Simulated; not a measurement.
# Zr2Ga4, r2SCAN: a self-consistent calculation at fixed positions

Program: an electronic-structure code (development build), plane waves with its own PAW datasets. The cell is a known structure type with other elements put in, at an estimated volume. It was generated, and needn't be a real material.

## Input

Lengths are in Å, energies in eV and positions fractional. Keys for the starting density, mixing and convergence are left out.

```yaml
crystal:
  lattice:
    - [0.0, 3.936711, 3.936711]
    - [3.936711, 0.0, 3.936711]
    - [3.936711, 3.936711, 0.0]
  atoms:
    - { symbol: Zr, position: [0.0, 0.0, 0.0] }
    - { symbol: Zr, position: [0.25, 0.25, 0.25] }
    - { symbol: Ga, position: [0.625, 0.625, 0.625] }
    - { symbol: Ga, position: [0.125, 0.625, 0.625] }
    - { symbol: Ga, position: [0.625, 0.625, 0.125] }
    - { symbol: Ga, position: [0.625, 0.125, 0.625] }
kpoints:
  mp_grid: { grid: [4, 4, 4], shift: [0.0, 0.0, 0.0] }
magnetization:
  spin_polarized: false
scf:
  occupations: { method: fermi_dirac }
  lower_state_search: "off"
hamiltonian:
  pseudopotentials: { kind: paw }
  xc: r2scan
basis:
  ecutwfc: 500
```

## Result

- Free energy: -23553.4527 eV per cell, -3925.5754 eV per atom (its zero depends on the PAW datasets)
- Energy extrapolated to zero smearing: -23553.4203 eV per cell
- Valence electrons: 76
- k-points at the start of the run: 8
- Spin: not polarised

Electrons near each atom are the smooth valence density's integral over a sphere (radii in Å: Zr 1.40, Ga 1.40). The spheres may overlap, only waves up to 11 Å⁻¹ are summed, and the values aren't ionic charges.

| Atom | Electrons |
|---|---|
| Zr 1 | 9.82 |
| Zr 2 | 9.82 |
| Ga 3 | 11.96 |
| Ga 4 | 11.96 |
| Ga 5 | 11.96 |
| Ga 6 | 11.96 |

Long-wave Fourier components of the smooth valence density, as its integral over the cell times exp(-iG·r), in electrons:

| h k l | d, Å | Re | Im |
|---|---|---|---|
| 0 1 0 | 4.546 | -6.86 | 6.86 |
| 1 0 0 | 4.546 | -6.86 | 6.86 |
| 0 0 1 | 4.546 | -6.86 | 6.86 |
| 1 1 1 | 4.546 | -6.86 | -6.86 |
| 1 -1 0 | 2.784 | 10.6 | 0.00 |
| 0 1 -1 | 2.784 | 10.6 | 0.00 |
| 1 0 -1 | 2.784 | 10.6 | 0.00 |
| 1 2 1 | 2.784 | 10.6 | 0.00 |
| 2 1 1 | 2.784 | 10.6 | 0.00 |
| 1 1 2 | 2.784 | 10.6 | 0.00 |
| 0 2 1 | 2.374 | 15.3 | 15.3 |
| 1 1 -1 | 2.374 | 15.3 | -15.3 |
| 1 2 0 | 2.374 | 15.3 | 15.3 |
| 1 -1 1 | 2.374 | 15.3 | -15.3 |

This state isn't known to be the ground state.
